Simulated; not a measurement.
# C2Rb2Pd, r2SCAN50: a self-consistent calculation at fixed positions

Program: an electronic-structure code (development build), plane waves with its own PAW datasets. The cell is strained, with displaced atoms. It was generated, and needn't be a real material.

## Input

Lengths are in Å, energies in eV and positions fractional. Keys for the starting density, mixing and convergence are left out.

```yaml
crystal:
  lattice:
    - [2.556136, 4.598169, 0.016169]
    - [-2.706745, 4.685123, -0.029357]
    - [0.044937, -0.007516, 5.316606]
  atoms:
    - { symbol: C, position: [0.002637, 0.985838, 0.376062] }
    - { symbol: C, position: [0.992886, 0.980777, 0.616972] }
    - { symbol: Rb, position: [0.332392, 0.326628, 0.283852] }
    - { symbol: Rb, position: [0.658383, 0.662072, 0.717456] }
    - { symbol: Pd, position: [0.011729, 0.011427, 0.998919] }
kpoints:
  mp_grid: { grid: [3, 3, 2], shift: [0, 0, 0] }
magnetization:
  spin_polarized: false
scf:
  occupations: { method: fermi_dirac, width: 0.0989 }
hamiltonian:
  pseudopotentials: { kind: paw }
  xc: r2scan50
basis:
  ecutwfc: 500
```

## Result

The hybrid ran on the mesh above. Its free energy and density were then corrected to a 4×4×4 mesh, by adding the change that an r2SCAN run showed between the two meshes.

- Free energy: -14041.6802 eV per cell, -2808.3360 eV per atom (its zero depends on the PAW datasets)
- Valence electrons: 44
- k-points at the start of the run: 10
- Spin: not polarised

Electrons near each atom are the smooth valence density's integral over a sphere (radii in Å: C 1.06, Rb 1.40, Pd 1.40). The spheres may overlap, only waves up to 11 Å⁻¹ are summed, and the values aren't ionic charges.

| Atom | Electrons |
|---|---|
| C 1 | 4.22 |
| C 2 | 4.21 |
| Rb 3 | 7.47 |
| Rb 4 | 7.47 |
| Pd 5 | 17.63 |

Long-wave Fourier components of the smooth valence density, as its integral over the cell times exp(-iG·r), in electrons:

| h k l | d, Å | Re | Im |
|---|---|---|---|
| 0 0 1 | 5.316 | 7.87 | 0.01 |
| 0 1 0 | 4.642 | 15.4 | -0.60 |
| 1 1 0 | 4.640 | 15.4 | -1.78 |
| 1 0 0 | 4.513 | 15.0 | -1.18 |
| 0 1 -1 | 3.525 | 18.8 | -0.98 |
| 1 1 -1 | 3.500 | 1.65 | -2.87 |
| 1 1 1 | 3.491 | 18.3 | -1.82 |
| 0 1 1 | 3.469 | 1.62 | -1.58 |
| 1 0 1 | 3.464 | 1.73 | -1.19 |
| 1 0 -1 | 3.418 | 18.3 | -0.71 |
| 1 2 0 | 2.705 | 21.4 | -0.69 |
| 0 0 2 | 2.658 | 4.51 | 0.20 |
| 1 -1 0 | 2.630 | 21.1 | -0.42 |
| 2 1 0 | 2.629 | 20.7 | -1.11 |

This state isn't known to be the ground state.
